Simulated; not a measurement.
# BiRbF6, PBE: a self-consistent calculation at fixed positions

Program: an electronic-structure code (development build), plane waves with its own PAW datasets. The cell is strained, with displaced atoms. It was generated, and needn't be a real material.

## Input

Lengths are in Å, energies in eV and positions fractional. Keys for the starting density, mixing and convergence are left out.

```yaml
crystal:
  lattice:
    - [3.914162, 2.200923, 2.692577]
    - [-4.02077, 2.369151, 2.706481]
    - [0.092386, -4.682931, 2.795065]
  atoms:
    - { symbol: Bi, position: [0.989214, 0.005454, 0.981114] }
    - { symbol: Rb, position: [0.499647, 0.517577, 0.531736] }
    - { symbol: F, position: [0.695028, 0.760399, 0.123999] }
    - { symbol: F, position: [0.096796, 0.735301, 0.801842] }
    - { symbol: F, position: [0.838684, 0.114612, 0.69012] }
    - { symbol: F, position: [0.284307, 0.220645, 0.924184] }
    - { symbol: F, position: [0.891735, 0.261212, 0.177317] }
    - { symbol: F, position: [0.194096, 0.904286, 0.313907] }
kpoints:
  mp_grid: { grid: [4, 4, 4], shift: [0.0, 0.5, 0.0] }
magnetization:
  spin_polarized: false
scf:
  occupations: { method: fermi_dirac }
  lower_state_search: "off"
hamiltonian:
  pseudopotentials: { kind: paw }
  xc: pbe
basis:
  ecutwfc: 420
```

## Result

- Free energy: -20512.7449 eV per cell, -2564.0931 eV per atom (its zero depends on the PAW datasets)
- Energy extrapolated to zero smearing: -20512.7449 eV per cell
- Valence electrons: 66
- k-points at the start of the run: 32
- Spin: not polarised

Electrons near each atom are the smooth valence density's integral over a sphere (radii in Å: Bi 1.40, Rb 1.40, F 0.96). The spheres may overlap, only waves up to 11 Å⁻¹ are summed, and the values aren't ionic charges.

| Atom | Electrons |
|---|---|
| Bi 1 | 14.07 |
| Rb 2 | 7.42 |
| F 3 | 6.64 |
| F 4 | 6.80 |
| F 5 | 6.75 |
| F 6 | 6.77 |
| F 7 | 6.83 |
| F 8 | 6.64 |

Long-wave Fourier components of the smooth valence density, as its integral over the cell times exp(-iG·r), in electrons:

| h k l | d, Å | Re | Im |
|---|---|---|---|
| 0 0 1 | 5.378 | 15.4 | 1.33 |
| 0 1 0 | 5.304 | 15.7 | -0.10 |
| 1 0 0 | 5.175 | 17.2 | 0.26 |
| 0 1 -1 | 4.081 | 9.60 | -2.26 |
| 1 -1 0 | 3.965 | 15.8 | 1.51 |
| 1 0 -1 | 3.934 | 10.6 | -2.07 |
| 1 0 1 | 3.553 | 16.1 | 2.73 |
| 0 1 1 | 3.531 | 13.7 | -2.66 |
| 1 1 0 | 3.488 | 18.9 | -3.11 |
| 1 -1 1 | 3.238 | 10.0 | 1.63 |
| 1 1 -1 | 3.172 | 7.75 | -3.62 |
| 1 -1 -1 | 3.147 | 10.0 | -0.52 |
| 1 1 1 | 2.731 | -19.3 | 3.10 |
| 0 0 2 | 2.689 | -1.47 | -1.49 |

This state isn't known to be the ground state.
